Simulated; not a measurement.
# BrScO3FBi2, r2SCAN with spin-orbit coupling: a self-consistent calculation at fixed positions

Program: an electronic-structure code (development build), plane waves with its own PAW datasets. The cell is a crystal's, with a point defect. It was generated, and needn't be a real material.

## Input

Lengths are in Å, energies in eV and positions fractional. Keys for the starting density, mixing and convergence are left out.

```yaml
crystal:
  lattice:
    - [3.82848, 0.000797, -0.00441]
    - [0.000797, 3.848912, 0.00122]
    - [-0.010426, 0.002883, 9.045248]
  atoms:
    - { symbol: Br, position: [0.973809, 0.993203, 0.500883] }
    - { symbol: Sc, position: [0.015276, 0.979007, 0.005079] }
    - { symbol: O, position: [0.502635, 0.99869, 0.847432] }
    - { symbol: F, position: [0.991737, 0.511249, 0.848591] }
    - { symbol: O, position: [0.465821, 0.998252, 0.142976] }
    - { symbol: O, position: [0.987684, 0.546487, 0.153864] }
    - { symbol: Bi, position: [0.480932, 0.481264, 0.731704] }
    - { symbol: Bi, position: [0.499354, 0.529999, 0.271677] }
kpoints:
  mp_grid: { grid: [5, 5, 2], shift: [0.5, 0.0, 0.0] }
magnetization:
  noncollinear: true
  spin_orbit: true
scf:
  occupations: { method: fermi_dirac }
hamiltonian:
  pseudopotentials: { kind: paw_fr }
  xc: r2scan
basis:
  ecutwfc: 500
```

## Result

- Free energy: -32203.4050 eV per cell, -4025.4256 eV per atom (its zero depends on the PAW datasets)
- Energy extrapolated to zero smearing: -32203.3698 eV per cell
- Valence electrons: 73
- k-points at the start of the run: 26
- Spin: spinor wavefunctions, with every site's spin moment under 0.01 μB

Electrons near each atom are the smooth valence density's integral over a sphere (radii in Å: Br 1.40, Sc 1.40, O 0.95, F 0.96, Bi 1.40). The spheres may overlap, only waves up to 11 Å⁻¹ are summed, and the values aren't ionic charges.

| Atom | Electrons |
|---|---|
| Br 1 | 6.11 |
| Sc 2 | 9.45 |
| O 3 | 5.72 |
| F 4 | 6.81 |
| O 5 | 5.72 |
| O 6 | 5.74 |
| Bi 7 | 12.90 |
| Bi 8 | 12.82 |

Long-wave Fourier components of the smooth valence density, as its integral over the cell times exp(-iG·r), in electrons:

| h k l | d, Å | Re | Im |
|---|---|---|---|
| 0 0 1 | 9.045 | 14.5 | 0.68 |
| 0 0 2 | 4.523 | -14.9 | 0.53 |
| 0 1 0 | 3.849 | -8.42 | 3.84 |
| 1 0 0 | 3.829 | -7.03 | -1.55 |
| 0 1 1 | 3.542 | 9.07 | 0.75 |
| 0 1 -1 | 3.541 | 1.86 | 2.82 |
| 1 0 -1 | 3.529 | 5.79 | -1.53 |
| 1 0 1 | 3.523 | 6.15 | -1.19 |
| 0 0 3 | 3.015 | -8.93 | -1.08 |
| 0 1 2 | 2.932 | 24.6 | -2.15 |
| 0 1 -2 | 2.930 | 23.9 | 1.80 |
| 1 0 -2 | 2.925 | 23.9 | 0.60 |
| 1 0 2 | 2.919 | 21.5 | 0.94 |
| 1 1 0 | 2.715 | 4.15 | 1.18 |

This state isn't known to be the ground state.
